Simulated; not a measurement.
# PdNiO2, r2SCAN: a self-consistent calculation at fixed positions

Program: an electronic-structure code (development build), plane waves with its own PAW datasets. The cell is a known structure type with other elements put in, then strained and with its atoms displaced. It was generated, and needn't be a real material.

## Input

Lengths are in Å, energies in eV and positions fractional. Keys for the starting density, mixing and convergence are left out.

```yaml
crystal:
  lattice:
    - [1.468598, 2.410724, -0.021151]
    - [-1.472015, 2.412698, 0.07]
    - [-0.189814, -1.548725, 5.885052]
  atoms:
    - { symbol: Pd, position: [0.991596, 0.129665, 0.028484] }
    - { symbol: Ni, position: [0.488951, 0.559592, 0.515447] }
    - { symbol: O, position: [0.092804, 0.100197, 0.330476] }
    - { symbol: O, position: [0.902883, 0.836781, 0.649342] }
kpoints:
  mp_grid: { grid: [7, 7, 3], shift: [0.0, 0.0, 0.5] }
magnetization:
  spin_polarized: true
scf:
  occupations: { method: fermi_dirac, width: 0.0245 }
hamiltonian:
  pseudopotentials: { kind: paw }
  xc: r2scan
basis:
  ecutwfc: 500
```

## Result

- Free energy: -13964.7854 eV per cell, -3491.1963 eV per atom (its zero depends on the PAW datasets)
- Energy extrapolated to zero smearing: -13964.7831 eV per cell
- Valence electrons: 48
- k-points at the start of the run: 74
- Spin: collinear
- Total spin moment of the cell: about -1.1 μB

Electrons near each atom are the smooth valence density's integral over a sphere (radii in Å: Pd 1.40, Ni 1.38, O 0.95). The spheres may overlap, only waves up to 11 Å⁻¹ are summed, and the values aren't ionic charges. The spin moments are the program's own, from other spheres that don't overlap.

| Atom | Electrons | Spin moment, μB |
|---|---|---|
| Pd 1 | 17.55 | -0.04 |
| Ni 2 | 19.21 | -0.86 |
| O 3 | 5.83 | 0.01 |
| O 4 | 5.85 | -0.06 |

Long-wave Fourier components of the smooth valence density, as its integral over the cell times exp(-iG·r), in electrons:

| h k l | d, Å | Re | Im |
|---|---|---|---|
| 0 0 1 | 5.892 | -6.72 | -1.60 |
| 0 0 2 | 2.946 | 20.2 | -7.08 |
| 0 1 0 | 2.506 | 0.48 | -1.58 |
| 1 0 0 | 2.468 | 3.84 | -0.23 |
| 1 0 -1 | 2.440 | 21.3 | 4.14 |
| 1 1 -1 | 2.383 | 1.67 | -1.84 |
| 0 1 -1 | 2.373 | 20.7 | -8.46 |
| 1 1 0 | 2.338 | 18.8 | -9.50 |
| 0 1 1 | 2.244 | 8.21 | -14.2 |
| 1 0 1 | 2.141 | 13.1 | -1.81 |
| 1 1 -2 | 2.099 | 12.0 | -4.87 |
| 1 0 -2 | 2.089 | -8.64 | 0.99 |
| 1 1 1 | 2.011 | -10.6 | -3.46 |
| 0 1 -2 | 1.986 | -9.24 | -1.80 |

This state isn't known to be the ground state.
